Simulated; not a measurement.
# Ni7Y3Si2, r2SCAN: a self-consistent calculation at fixed positions

Program: an electronic-structure code (development build), plane waves with its own PAW datasets. The cell is a known structure type with other elements put in, then strained and with its atoms displaced. It was generated, and needn't be a real material.

## Input

Lengths are in Å, energies in eV and positions fractional. Keys for the starting density, mixing and convergence are left out.

```yaml
crystal:
  lattice:
    - [5.382785, 0.045602, 0.034872]
    - [-2.6519, 4.543448, -0.03307]
    - [-2.629917, 1.474273, 7.390087]
  atoms:
    - { symbol: Ni, position: [0.988469, 0.992453, 0.994181] }
    - { symbol: "Y", position: [0.489512, 0.487195, 0.505049] }
    - { symbol: Ni, position: [0.940674, 0.071797, 0.306477] }
    - { symbol: Ni, position: [0.92473, 0.580539, 0.29541] }
    - { symbol: Ni, position: [0.421104, 0.051456, 0.314635] }
    - { symbol: Ni, position: [0.070903, 0.949502, 0.698308] }
    - { symbol: Ni, position: [0.564021, 0.938992, 0.691725] }
    - { symbol: Ni, position: [0.067248, 0.427877, 0.686896] }
    - { symbol: Si, position: [0.17683, 0.825771, 0.5073] }
    - { symbol: Si, position: [0.826778, 0.179277, 0.485802] }
    - { symbol: "Y", position: [0.335722, 0.637723, 0.067024] }
    - { symbol: "Y", position: [0.635719, 0.360427, 0.929897] }
kpoints:
  mp_grid: { grid: [4, 4, 3], shift: [0.0, 0.0, 0.5] }
magnetization:
  spin_polarized: false
scf:
  occupations: { method: fermi_dirac }
  lower_state_search: "off"
hamiltonian:
  pseudopotentials: { kind: paw }
  xc: r2scan
basis:
  ecutwfc: 500
```

## Result

- Free energy: -53778.4093 eV per cell, -4481.5341 eV per atom (its zero depends on the PAW datasets)
- Energy extrapolated to zero smearing: -53778.2786 eV per cell
- Valence electrons: 167
- k-points at the start of the run: 26
- Spin: not polarised

Electrons near each atom are the smooth valence density's integral over a sphere (radii in Å: Ni 1.38, Y 1.40, Si 1.40). The spheres may overlap, only waves up to 11 Å⁻¹ are summed, and the values aren't ionic charges.

| Atom | Electrons |
|---|---|
| Ni 1 | 17.45 |
| Y 2 | 9.01 |
| Ni 3 | 18.08 |
| Ni 4 | 18.10 |
| Ni 5 | 18.19 |
| Ni 6 | 18.01 |
| Ni 7 | 18.11 |
| Ni 8 | 18.21 |
| Si 9 | 5.15 |
| Si 10 | 5.05 |
| Y 11 | 8.88 |
| Y 12 | 8.89 |

Long-wave Fourier components of the smooth valence density, as its integral over the cell times exp(-iG·r), in electrons:

| h k l | d, Å | Re | Im |
|---|---|---|---|
| 0 0 1 | 7.412 | -17.5 | 0.74 |
| 1 0 0 | 4.579 | 30.6 | -1.88 |
| 1 -1 -1 | 4.493 | 32.3 | -1.41 |
| 0 1 0 | 4.479 | 31.5 | -0.28 |
| 1 0 -1 | 4.295 | -2.53 | 3.82 |
| 1 -1 0 | 4.274 | -1.71 | -0.69 |
| 0 1 1 | 4.213 | -2.02 | 3.74 |
| 0 0 2 | 3.706 | -34.3 | -0.01 |
| 1 0 1 | 3.590 | 12.2 | 0.83 |
| 0 1 -1 | 3.540 | 4.76 | 1.19 |
| 1 -1 -2 | 3.520 | 4.22 | -1.17 |
| 1 -1 1 | 3.222 | -2.22 | -0.08 |
| 1 0 -2 | 3.209 | -2.78 | 1.32 |
| 0 1 2 | 3.175 | -2.85 | 4.10 |

This state isn't known to be the ground state.
